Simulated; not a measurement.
# Te2Os2Na2, a composed functional: a self-consistent calculation at fixed positions

Program: an electronic-structure code (development build), plane waves with its own PAW datasets. The cell is a known structure type with other elements put in, at an estimated volume. It was generated, and needn't be a real material.

## Input

Lengths are in Å, energies in eV and positions fractional. Keys for the starting density, mixing and convergence are left out.

```yaml
crystal:
  lattice:
    - [4.416128, 0.0, 0.0]
    - [-2.208064, 3.824481, 0.0]
    - [0.0, 0.0, 8.202763]
  atoms:
    - { symbol: Te, position: [0.3333, 0.6667, 0.75] }
    - { symbol: Te, position: [0.6666, 0.3333, 0.25] }
    - { symbol: Os, position: [0.3333, 0.6667, 0.25] }
    - { symbol: Os, position: [0.6666, 0.3333, 0.75] }
    - { symbol: Na, position: [0.0, 0.0, 0.0] }
    - { symbol: Na, position: [0.0, 0.0, 0.5] }
kpoints:
  mp_grid: { grid: [5, 5, 3], shift: [0.0, 0.0, 0.5] }
magnetization:
  spin_polarized: false
scf:
  occupations: { method: fermi_dirac }
  lower_state_search: "off"
hamiltonian:
  pseudopotentials: { kind: paw }
  xc: { exchange: r2scan, correlation: pbesol }
basis:
  ecutwfc: 500
```

## Result

- Free energy: -39807.3293 eV per cell, -6634.5549 eV per atom (its zero depends on the PAW datasets)
- Energy extrapolated to zero smearing: -39807.2418 eV per cell
- Valence electrons: 82
- k-points at the start of the run: 18
- Spin: not polarised

Electrons near each atom are the smooth valence density's integral over a sphere (radii in Å: Te 1.40, Os 1.40, Na 1.40). The spheres may overlap, only waves up to 11 Å⁻¹ are summed, and the values aren't ionic charges.

| Atom | Electrons |
|---|---|
| Te 1 | 14.34 |
| Te 2 | 14.34 |
| Os 3 | 14.89 |
| Os 4 | 14.89 |
| Na 5 | 8.28 |
| Na 6 | 8.28 |

Long-wave Fourier components of the smooth valence density, as its integral over the cell times exp(-iG·r), in electrons:

| h k l | d, Å | Re | Im |
|---|---|---|---|
| 0 0 2 | 4.101 | -31.8 | 0.00 |
| 0 1 0 | 3.825 | -7.98 | 0.00 |
| 1 0 0 | 3.825 | -8.00 | -0.01 |
| 1 -1 0 | 3.825 | -8.00 | -0.01 |
| 0 1 2 | 2.797 | 30.1 | 0.00 |
| 0 1 -2 | 2.797 | 30.1 | 0.00 |
| 1 0 2 | 2.797 | 30.1 | 0.01 |
| 1 0 -2 | 2.797 | 30.1 | 0.01 |
| 1 -1 2 | 2.797 | 30.1 | 0.01 |
| 1 -1 -2 | 2.797 | 30.1 | 0.01 |
| 0 1 3 | 2.224 | 1.35 | 0.00 |
| 0 1 -3 | 2.224 | -1.35 | 0.00 |
| 1 0 3 | 2.224 | -1.35 | 0.00 |
| 1 0 -3 | 2.224 | 1.35 | 0.00 |

This state isn't known to be the ground state.
